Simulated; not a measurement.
# Cs4F7O2Te2, r2SCAN: a self-consistent calculation at fixed positions

Program: an electronic-structure code (development build), plane waves with its own PAW datasets. The cell is a crystal's, with a point defect. It was generated, and needn't be a real material.

## Input

Lengths are in Å, energies in eV and positions fractional. Keys for the starting density, mixing and convergence are left out.

```yaml
crystal:
  lattice:
    - [6.564131, -0.054641, 0.2428]
    - [3.341809, -7.585112, 0.13569]
    - [-0.260059, 0.013998, -7.445572]
  atoms:
    - { symbol: Cs, position: [0.542744, 0.891815, 0.712377] }
    - { symbol: Cs, position: [0.422157, 0.12042, 0.242962] }
    - { symbol: F, position: [0.112178, 0.211386, 0.950396] }
    - { symbol: F, position: [0.30177, 0.783064, 0.052661] }
    - { symbol: F, position: [0.658562, 0.218543, 0.561079] }
    - { symbol: F, position: [0.88191, 0.74051, 0.049075] }
    - { symbol: F, position: [0.105646, 0.235549, 0.536237] }
    - { symbol: F, position: [0.677064, 0.219726, 0.940416] }
    - { symbol: F, position: [0.335038, 0.757986, 0.43615] }
    - { symbol: Cs, position: [0.245413, 0.535673, 0.771122] }
    - { symbol: Cs, position: [0.74358, 0.509904, 0.235643] }
    - { symbol: O, position: [0.754734, 0.468992, 0.741262] }
    - { symbol: O, position: [0.217631, 0.558629, 0.239942] }
    - { symbol: Te, position: [0.893208, 0.205708, 0.748351] }
    - { symbol: Te, position: [0.10587, 0.776206, 0.237222] }
kpoints:
  mp_grid: { grid: [3, 3, 3], shift: [0.5, 0.5, 0.5] }
magnetization:
  spin_polarized: false
scf:
  occupations: { method: fermi_dirac }
  lower_state_search: "off"
hamiltonian:
  pseudopotentials: { kind: paw }
  xc: r2scan
total_charge: -1
basis:
  ecutwfc: 500
```

## Result

- Free energy: -43538.1692 eV per cell, -2902.5446 eV per atom (its zero depends on the PAW datasets)
- Energy extrapolated to zero smearing: -43538.1120 eV per cell
- Valence electrons: 130
- k-points at the start of the run: 14
- Spin: not polarised

Electrons near each atom are the smooth valence density's integral over a sphere (radii in Å: Cs 1.40, F 0.96, O 0.95, Te 1.40). The spheres may overlap, only waves up to 11 Å⁻¹ are summed, and the values aren't ionic charges.

| Atom | Electrons |
|---|---|
| Cs 1 | 6.70 |
| Cs 2 | 6.70 |
| F 3 | 6.76 |
| F 4 | 6.78 |
| F 5 | 6.76 |
| F 6 | 6.76 |
| F 7 | 6.69 |
| F 8 | 6.73 |
| F 9 | 6.78 |
| Cs 10 | 6.70 |
| Cs 11 | 6.70 |
| O 12 | 5.60 |
| O 13 | 5.97 |
| Te 14 | 14.29 |
| Te 15 | 15.27 |

Long-wave Fourier components of the smooth valence density, as its integral over the cell times exp(-iG·r), in electrons:

| h k l | d, Å | Re | Im |
|---|---|---|---|
| 0 1 0 | 7.557 | -2.22 | -3.29 |
| 0 0 1 | 7.431 | 7.66 | 1.41 |
| 1 1 0 | 6.046 | 21.5 | -4.95 |
| 1 0 0 | 5.976 | 13.7 | -5.52 |
| 0 1 -1 | 5.306 | -34.9 | 4.48 |
| 0 1 1 | 5.291 | 33.5 | 9.47 |
| 1 1 -1 | 4.853 | -19.1 | 3.82 |
| 1 0 -1 | 4.810 | 31.4 | 1.90 |
| 1 1 1 | 4.542 | 16.6 | 7.51 |
| 1 0 1 | 4.517 | -16.2 | 1.48 |
| 1 2 0 | 4.025 | -18.6 | 1.08 |
| 1 -1 0 | 3.963 | -28.0 | 1.84 |
| 0 2 0 | 3.779 | -41.3 | -12.2 |
| 0 0 2 | 3.715 | -14.6 | -7.09 |

This state isn't known to be the ground state.
